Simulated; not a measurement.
# AuLa, PBE: a self-consistent calculation at fixed positions

Program: an electronic-structure code (development build), plane waves with its own PAW datasets. The cell is a known structure type with other elements put in, at an estimated volume. It was generated, and needn't be a real material.

## Input

Lengths are in Å, energies in eV and positions fractional. Keys for the starting density, mixing and convergence are left out.

```yaml
crystal:
  lattice:
    - [3.735111, 0.0, 0.0]
    - [0.0, 3.735111, 0.0]
    - [0.0, 0.0, 3.735111]
  atoms:
    - { symbol: Au, position: [0.0, 0.0, 0.0] }
    - { symbol: La, position: [0.5, 0.5, 0.5] }
kpoints:
  mp_grid: { grid: [5, 5, 5], shift: [0.5, 0.5, 0.5] }
magnetization:
  spin_polarized: false
scf:
  occupations: { method: gaussian, width: 0.013 }
  lower_state_search: "off"
hamiltonian:
  pseudopotentials: { kind: paw }
  xc: pbe
basis:
  ecutwfc: 420
```

## Result

- Free energy: -19400.9260 eV per cell, -9700.4630 eV per atom (its zero depends on the PAW datasets)
- Energy extrapolated to zero smearing: -19400.9250 eV per cell
- Valence electrons: 30
- k-points at the start of the run: 10
- Spin: not polarised

Electrons near each atom are the smooth valence density's integral over a sphere (radii in Å: Au 1.40, La 1.40). The spheres may overlap, only waves up to 11 Å⁻¹ are summed, and the values aren't ionic charges.

| Atom | Electrons |
|---|---|
| Au 1 | 17.87 |
| La 2 | 8.21 |

Long-wave Fourier components of the smooth valence density, as the integral over the cell of the density times exp(-iG·r), in electrons:

| h k l | d, Å | Re | Im |
|---|---|---|---|
| 0 0 1 | 3.735 | 8.36 | 0.00 |
| 0 1 0 | 3.735 | 8.36 | 0.00 |
| 1 0 0 | 3.735 | 8.36 | 0.00 |
| 0 1 1 | 2.641 | 13.4 | 0.00 |
| 0 1 -1 | 2.641 | 13.4 | 0.00 |
| 1 0 1 | 2.641 | 13.4 | 0.00 |
| 1 0 -1 | 2.641 | 13.4 | 0.00 |
| 1 1 0 | 2.641 | 13.4 | 0.00 |
| 1 -1 0 | 2.641 | 13.4 | 0.00 |
| 1 1 1 | 2.156 | 5.91 | 0.00 |
| 1 1 -1 | 2.156 | 5.91 | 0.00 |
| 1 -1 1 | 2.156 | 5.91 | 0.00 |
| 1 -1 -1 | 2.156 | 5.91 | 0.00 |
| 0 0 2 | 1.868 | 7.19 | 0.00 |

This state isn't known to be the ground state.
